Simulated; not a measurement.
# Bi4Pd4Br4, a composed functional: a self-consistent calculation at fixed positions

Program: an electronic-structure code (development build), plane waves with its own PAW datasets. The cell is a known structure type with other elements put in, at an estimated volume. It was generated, and needn't be a real material.

## Input

Lengths are in Å, energies in eV and positions fractional. Keys for the starting density, mixing and convergence are left out.

```yaml
crystal:
  lattice:
    - [7.855067, 0.0, 0.0]
    - [0.0, 9.500518, 0.0]
    - [0.0, 0.0, 3.927534]
  atoms:
    - { symbol: Bi, position: [0.138, 0.135, 0.25] }
    - { symbol: Bi, position: [0.862, 0.865, 0.75] }
    - { symbol: Bi, position: [0.638, 0.365, 0.25] }
    - { symbol: Bi, position: [0.362, 0.635, 0.75] }
    - { symbol: Pd, position: [0.8, 0.04, 0.25] }
    - { symbol: Pd, position: [0.2, 0.96, 0.75] }
    - { symbol: Pd, position: [0.3, 0.46, 0.25] }
    - { symbol: Pd, position: [0.7, 0.54, 0.75] }
    - { symbol: Br, position: [0.48, 0.82, 0.25] }
    - { symbol: Br, position: [0.52, 0.18, 0.75] }
    - { symbol: Br, position: [0.98, 0.68, 0.25] }
    - { symbol: Br, position: [0.02, 0.32, 0.75] }
kpoints:
  mp_grid: { grid: [3, 2, 5], shift: [0.0, 0.0, 0.5] }
magnetization:
  spin_polarized: false
scf:
  occupations: { method: gaussian, width: 0.0196 }
  lower_state_search: "off"
hamiltonian:
  pseudopotentials: { kind: paw }
  xc: { exchange: r2scan, correlation: pbesol }
basis:
  ecutwfc: 500
```

## Result

- Free energy: -88875.8673 eV per cell, -7406.3223 eV per atom (its zero depends on the PAW datasets)
- Energy extrapolated to zero smearing: -88875.8673 eV per cell
- Valence electrons: 160
- k-points at the start of the run: 12
- Spin: not polarised

Electrons near each atom are the smooth valence density's integral over a sphere (radii in Å: Bi 1.40, Pd 1.40, Br 1.40). The spheres may overlap, only waves up to 11 Å⁻¹ are summed, and the values aren't ionic charges.

| Atom | Electrons |
|---|---|
| Bi 1 | 12.86 |
| Bi 2 | 12.86 |
| Bi 3 | 12.86 |
| Bi 4 | 12.86 |
| Pd 5 | 17.34 |
| Pd 6 | 17.34 |
| Pd 7 | 17.34 |
| Pd 8 | 17.34 |
| Br 9 | 6.16 |
| Br 10 | 6.16 |
| Br 11 | 6.16 |
| Br 12 | 6.16 |

Long-wave Fourier components of the smooth valence density, as its integral over the cell times exp(-iG·r), in electrons:

| h k l | d, Å | Re | Im |
|---|---|---|---|
| 1 1 0 | 6.054 | 31.1 | 0.00 |
| 1 -1 0 | 6.054 | 31.1 | 0.00 |
| 0 2 0 | 4.750 | 34.6 | 0.00 |
| 1 2 0 | 4.065 | -3.51 | 0.00 |
| 1 -2 0 | 4.065 | 3.51 | 0.00 |
| 2 0 0 | 3.928 | -34.9 | 0.00 |
| 0 1 1 | 3.630 | -27.4 | 0.00 |
| 0 1 -1 | 3.630 | 27.4 | 0.00 |
| 2 1 0 | 3.630 | -23.3 | 0.00 |
| 2 -1 0 | 3.630 | 23.3 | 0.00 |
| 1 1 1 | 3.295 | 28.1 | 0.00 |
| 1 1 -1 | 3.295 | -28.1 | 0.00 |
| 1 -1 1 | 3.295 | 28.1 | 0.00 |
| 1 -1 -1 | 3.295 | -28.1 | 0.00 |

This state isn't known to be the ground state.
